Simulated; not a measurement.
# Se4I4As4, a composed functional: a self-consistent calculation at fixed positions

Program: an electronic-structure code (development build), plane waves with its own PAW datasets. The cell is strained, with displaced atoms. It was generated, and needn't be a real material.

## Input

Lengths are in Å, energies in eV and positions fractional. Keys for the starting density, mixing and convergence are left out.

```yaml
crystal:
  lattice:
    - [9.001144, -0.036803, 0.108968]
    - [-0.017442, 4.261321, -0.020452]
    - [-0.55161, -0.044868, 9.642654]
  atoms:
    - { symbol: Se, position: [0.105435, 0.038808, 0.190826] }
    - { symbol: Se, position: [0.408195, 0.563807, 0.319528] }
    - { symbol: Se, position: [0.895467, 0.949536, 0.816055] }
    - { symbol: Se, position: [0.5973, 0.471457, 0.686287] }
    - { symbol: I, position: [0.275019, 0.489338, 0.924325] }
    - { symbol: I, position: [0.231854, 0.995957, 0.567437] }
    - { symbol: I, position: [0.714004, 0.502324, 0.07981] }
    - { symbol: I, position: [0.779904, 0.052446, 0.430227] }
    - { symbol: As, position: [0.362153, 0.156859, 0.131613] }
    - { symbol: As, position: [0.138181, 0.626187, 0.374174] }
    - { symbol: As, position: [0.645818, 0.876269, 0.842564] }
    - { symbol: As, position: [0.83852, 0.347947, 0.625257] }
kpoints:
  mp_grid: { grid: [2, 4, 2], shift: [0.0, 0.5, 0.0] }
magnetization:
  spin_polarized: false
scf:
  occupations: { method: fermi_dirac }
  lower_state_search: "off"
hamiltonian:
  pseudopotentials: { kind: paw }
  xc: { exchange: r2scan, correlation: pbesol }
basis:
  ecutwfc: 500
```

## Result

- Free energy: -71568.5731 eV per cell, -5964.0478 eV per atom (its zero depends on the PAW datasets)
- Energy extrapolated to zero smearing: -71568.5729 eV per cell
- Valence electrons: 192
- k-points at the start of the run: 8
- Spin: not polarised

Electrons near each atom are the smooth valence density's integral over a sphere (radii in Å: Se 1.40, I 1.40, As 1.40). The spheres may overlap, only waves up to 11 Å⁻¹ are summed, and the values aren't ionic charges.

| Atom | Electrons |
|---|---|
| Se 1 | 14.99 |
| Se 2 | 14.96 |
| Se 3 | 15.06 |
| Se 4 | 15.18 |
| I 5 | 15.10 |
| I 6 | 15.12 |
| I 7 | 15.05 |
| I 8 | 15.23 |
| As 9 | 13.87 |
| As 10 | 13.86 |
| As 11 | 14.02 |
| As 12 | 14.22 |

Long-wave Fourier components of the smooth valence density, as its integral over the cell times exp(-iG·r), in electrons:

| h k l | d, Å | Re | Im |
|---|---|---|---|
| 0 0 1 | 9.648 | -4.03 | 0.76 |
| 1 0 0 | 8.992 | -3.59 | 1.60 |
| 1 0 -1 | 6.731 | 25.2 | 0.02 |
| 1 0 1 | 6.435 | -48.9 | -3.03 |
| 0 0 2 | 4.824 | -10.3 | 0.29 |
| 2 0 0 | 4.496 | -45.1 | -0.98 |
| 1 0 -2 | 4.333 | 0.36 | -7.90 |
| 0 1 0 | 4.261 | -0.68 | -3.66 |
| 1 0 2 | 4.173 | 5.73 | -0.20 |
| 2 0 -1 | 4.148 | 2.08 | 3.75 |
| 2 0 1 | 4.007 | 1.53 | -4.55 |
| 0 1 -1 | 3.912 | -2.53 | -1.42 |
| 0 1 1 | 3.884 | -7.57 | 3.08 |
| 1 -1 0 | 3.864 | 25.5 | 1.02 |

This state isn't known to be the ground state.
